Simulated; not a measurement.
# As2Mn2Yb, a composed functional: a self-consistent calculation at fixed positions

Program: an electronic-structure code (development build), plane waves with its own PAW datasets. The cell is strained, with displaced atoms. It was generated, and needn't be a real material.

## Input

Lengths are in Å, energies in eV and positions fractional. Keys for the starting density, mixing and convergence are left out.

```yaml
crystal:
  lattice:
    - [2.165474, 3.767707, -0.018284]
    - [-2.175079, 3.773253, -0.025821]
    - [0.01242, -0.041962, 7.198781]
  atoms:
    - { symbol: As, position: [0.323801, 0.334798, 0.258227] }
    - { symbol: As, position: [0.660388, 0.684754, 0.745535] }
    - { symbol: Mn, position: [0.328658, 0.322147, 0.627927] }
    - { symbol: Mn, position: [0.664211, 0.654983, 0.383477] }
    - { symbol: Yb, position: [0.997133, 0.02212, 0.005399] }
kpoints:
  mp_grid: { grid: [5, 5, 3], shift: [0.5, 0.0, 0.0] }
magnetization:
  spin_polarized: false
scf:
  occupations: { method: fermi_dirac, width: 0.015 }
  lower_state_search: standard
hamiltonian:
  pseudopotentials: { kind: paw }
  xc: { exchange: r2scan, correlation: pbe }
basis:
  ecutwfc: 500
```

## Result

- Free energy: -31337.0684 eV per cell, -6267.4137 eV per atom (its zero depends on the PAW datasets)
- Energy extrapolated to zero smearing: -31337.0671 eV per cell
- Valence electrons: 84
- k-points at the start of the run: 38
- Spin: not polarised

Electrons near each atom are the smooth valence density's integral over a sphere (radii in Å: As 1.40, Mn 1.40, Yb 1.40). The spheres may overlap, only waves up to 11 Å⁻¹ are summed, and the values aren't ionic charges.

| Atom | Electrons |
|---|---|
| As 1 | 14.11 |
| As 2 | 14.13 |
| Mn 3 | 14.08 |
| Mn 4 | 14.07 |
| Yb 5 | 21.90 |

Long-wave Fourier components of the smooth valence density, as its integral over the cell times exp(-iG·r), in electrons:

| h k l | d, Å | Re | Im |
|---|---|---|---|
| 0 0 1 | 7.198 | 0.89 | -0.02 |
| 1 1 0 | 3.770 | -6.19 | -3.17 |
| 0 1 0 | 3.766 | -3.86 | -2.74 |
| 1 0 0 | 3.758 | -4.40 | -0.50 |
| 0 0 2 | 3.599 | -3.68 | -0.75 |
| 1 1 -1 | 3.356 | 20.9 | 1.21 |
| 0 1 -1 | 3.349 | 31.6 | -3.41 |
| 1 0 -1 | 3.335 | 31.0 | 1.76 |
| 1 0 1 | 3.327 | 20.2 | -1.26 |
| 0 1 1 | 3.325 | 19.5 | -0.90 |
| 1 1 1 | 3.324 | 30.2 | -3.44 |
| 1 1 -2 | 2.619 | 9.97 | -3.39 |
| 0 1 -2 | 2.614 | 37.8 | 0.97 |
| 1 0 -2 | 2.603 | 38.5 | 3.35 |

This state isn't known to be the ground state.
